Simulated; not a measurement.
# Nb3O12K4, PBE +U: a self-consistent calculation at fixed positions

Program: an electronic-structure code (development build), plane waves with its own PAW datasets. The cell is a crystal's, with a point defect. It was generated, and needn't be a real material.

## Input

Lengths are in Å, energies in eV and positions fractional. Keys for the starting density, mixing and convergence are left out.

```yaml
crystal:
  lattice:
    - [4.01569188, 4.01569188, 0.0]
    - [-4.01569188, 4.01569188, 0.0]
    - [0.0, 0.0, 8.03138375]
  atoms:
    - { symbol: Nb, position: [0.0, 0.0, 0.5] }
    - { symbol: Nb, position: [0.5, 0.5, 0.0] }
    - { symbol: Nb, position: [0.5, 0.5, 0.5] }
    - { symbol: O, position: [0.249503102, 0.750496898, 0.0], spin: 0.7 }
    - { symbol: O, position: [0.25, 0.75, 0.5] }
    - { symbol: O, position: [0.750496898, 0.249503102, 0.0] }
    - { symbol: O, position: [0.75, 0.25, 0.5] }
    - { symbol: O, position: [0.249503102, 0.249503102, 0.0], spin: 0.7 }
    - { symbol: O, position: [0.25, 0.25, 0.5] }
    - { symbol: O, position: [0.750496898, 0.750496898, 0.0] }
    - { symbol: O, position: [0.75, 0.75, 0.5] }
    - { symbol: O, position: [0.0, 0.0, 0.249503102] }
    - { symbol: O, position: [0.0, 0.0, 0.750496898] }
    - { symbol: O, position: [0.5, 0.5, 0.25] }
    - { symbol: O, position: [0.5, 0.5, 0.75] }
    - { symbol: K, position: [0.5, 0.0, 0.25] }
    - { symbol: K, position: [0.5, 0.0, 0.75] }
    - { symbol: K, position: [0.0, 0.5, 0.25] }
    - { symbol: K, position: [0.0, 0.5, 0.75] }
  symmetry: { detect: false, time_reversal: true }
kpoints:
  mp_grid: { grid: [3, 3, 3], shift: [0.5, 0.5, 0.5] }
magnetization:
  spin_polarized: true
scf:
  occupations: { method: fermi_dirac, width: 0.0916 }
hamiltonian:
  pseudopotentials: { kind: paw }
  xc: pbe
  hubbard:
    projectors: all-electron-ortho-atomic
    sites: [{ species: O, l: p, u_eff: 5.25 }]
basis:
  ecutwfc: 420
total_charge: -3
```

## Result

- Free energy: -26575.2165 eV per cell, -1398.6956 eV per atom (its zero depends on the PAW datasets)
- Energy extrapolated to zero smearing: -26575.2140 eV per cell
- Valence electrons: 150
- k-points at the start of the run: 14
- Spin: collinear
- Total spin moment of the cell: about 2.0 μB

Electrons near each atom are the smooth valence density's integral over a sphere (radii in Å: Nb 1.40, O 0.95, K 1.40). The spheres may overlap, only waves up to 11 Å⁻¹ are summed, and the values aren't ionic charges. The spin moments are the program's own, from other spheres that don't overlap.

| Atom | Electrons | Spin moment, μB |
|---|---|---|
| Nb 1 | 11.91 | 0.00 |
| Nb 2 | 11.97 | -0.13 |
| Nb 3 | 11.85 | 0.00 |
| O 4 | 5.51 | 0.74 |
| O 5 | 5.85 | 0.00 |
| O 6 | 5.51 | 0.74 |
| O 7 | 5.85 | 0.00 |
| O 8 | 5.64 | 0.28 |
| O 9 | 5.85 | 0.00 |
| O 10 | 5.65 | 0.20 |
| O 11 | 5.85 | 0.00 |
| O 12 | 5.67 | 0.00 |
| O 13 | 5.67 | 0.00 |
| O 14 | 5.86 | 0.00 |
| O 15 | 5.86 | 0.00 |
| K 16 | 7.95 | 0.00 |
| K 17 | 7.95 | 0.00 |
| K 18 | 7.95 | 0.00 |
| K 19 | 7.95 | 0.00 |

Long-wave Fourier components of the smooth valence density, as its integral over the cell times exp(-iG·r), in electrons:

| h k l | d, Å | Re | Im |
|---|---|---|---|
| 0 0 1 | 8.031 | -11.3 | 0.00 |
| 0 1 0 | 5.679 | -9.80 | 0.02 |
| 1 0 0 | 5.679 | -9.80 | 0.02 |
| 0 1 1 | 4.637 | -9.10 | 0.02 |
| 0 1 -1 | 4.637 | -9.10 | 0.02 |
| 1 0 1 | 4.637 | -9.10 | 0.02 |
| 1 0 -1 | 4.637 | -9.10 | 0.02 |
| 1 1 0 | 4.016 | 21.3 | 0.00 |
| 1 -1 0 | 4.016 | 22.1 | 0.00 |
| 0 0 2 | 4.016 | 20.8 | 0.00 |
| 1 1 1 | 3.592 | -7.82 | 0.00 |
| 1 1 -1 | 3.592 | -7.82 | 0.00 |
| 1 -1 1 | 3.592 | -7.15 | 0.00 |
| 1 -1 -1 | 3.592 | -7.15 | 0.00 |

This state isn't known to be the ground state.
